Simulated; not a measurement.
# S2C3, PBE: a self-consistent calculation at fixed positions

Program: an electronic-structure code (development build), plane waves with its own PAW datasets. The cell is a known structure type with other elements put in, at an estimated volume. It was generated, and needn't be a real material.

## Input

Lengths are in Å, energies in eV and positions fractional. Keys for the starting density, mixing and convergence are left out.

```yaml
crystal:
  lattice:
    - [2.570116, 2.500424, 0.0]
    - [2.570116, -2.500424, 0.0]
    - [-1.305615, 0.0, -5.142659]
  atoms:
    - { symbol: S, position: [0.8087, 0.8087, 0.2011] }
    - { symbol: S, position: [0.1913, 0.1913, 0.7989] }
    - { symbol: C, position: [0.2989, 0.2989, 0.2615] }
    - { symbol: C, position: [0.7011, 0.7011, 0.7385] }
    - { symbol: C, position: [0.5, 0.5, 0.5] }
kpoints:
  mp_grid: { grid: [5, 5, 4], shift: [0.5, 0.5, 0.0] }
magnetization:
  spin_polarized: false
scf:
  occupations: { method: methfessel_paxton, width: 0.0269 }
  lower_state_search: "off"
hamiltonian:
  pseudopotentials: { kind: paw }
  xc: pbe
basis:
  ecutwfc: 420
```

## Result

- Free energy: -2546.0067 eV per cell, -509.2013 eV per atom (its zero depends on the PAW datasets)
- Energy extrapolated to zero smearing: -2546.0066 eV per cell
- Valence electrons: 24
- k-points at the start of the run: 33
- Spin: not polarised

Electrons near each atom are the smooth valence density's integral over a sphere (radii in Å: S 1.32, C 1.06). The spheres may overlap, only waves up to 11 Å⁻¹ are summed, and the values aren't ionic charges.

| Atom | Electrons |
|---|---|
| S 1 | 4.92 |
| S 2 | 4.92 |
| C 3 | 3.64 |
| C 4 | 3.64 |
| C 5 | 4.19 |

Long-wave Fourier components of the smooth valence density, as its integral over the cell times exp(-iG·r), in electrons:

| h k l | d, Å | Re | Im |
|---|---|---|---|
| 0 0 1 | 5.143 | -1.02 | 0.00 |
| 1 0 0 | 3.530 | -1.85 | 0.00 |
| 0 1 0 | 3.530 | -1.85 | 0.00 |
| 1 0 -1 | 3.180 | 2.67 | 0.00 |
| 0 1 -1 | 3.180 | 2.67 | 0.00 |
| 0 1 1 | 2.699 | 2.43 | 0.00 |
| 1 0 1 | 2.699 | 2.43 | 0.00 |
| 0 0 2 | 2.571 | -4.70 | 0.00 |
| 1 -1 0 | 2.500 | 8.58 | 0.00 |
| 1 1 -1 | 2.496 | -6.47 | 0.00 |
| 1 1 0 | 2.491 | -3.58 | 0.00 |
| 0 1 -2 | 2.276 | -3.24 | 0.00 |
| 1 0 -2 | 2.276 | -3.24 | 0.00 |
| 1 -1 1 | 2.249 | -0.95 | 0.00 |

This state isn't known to be the ground state.
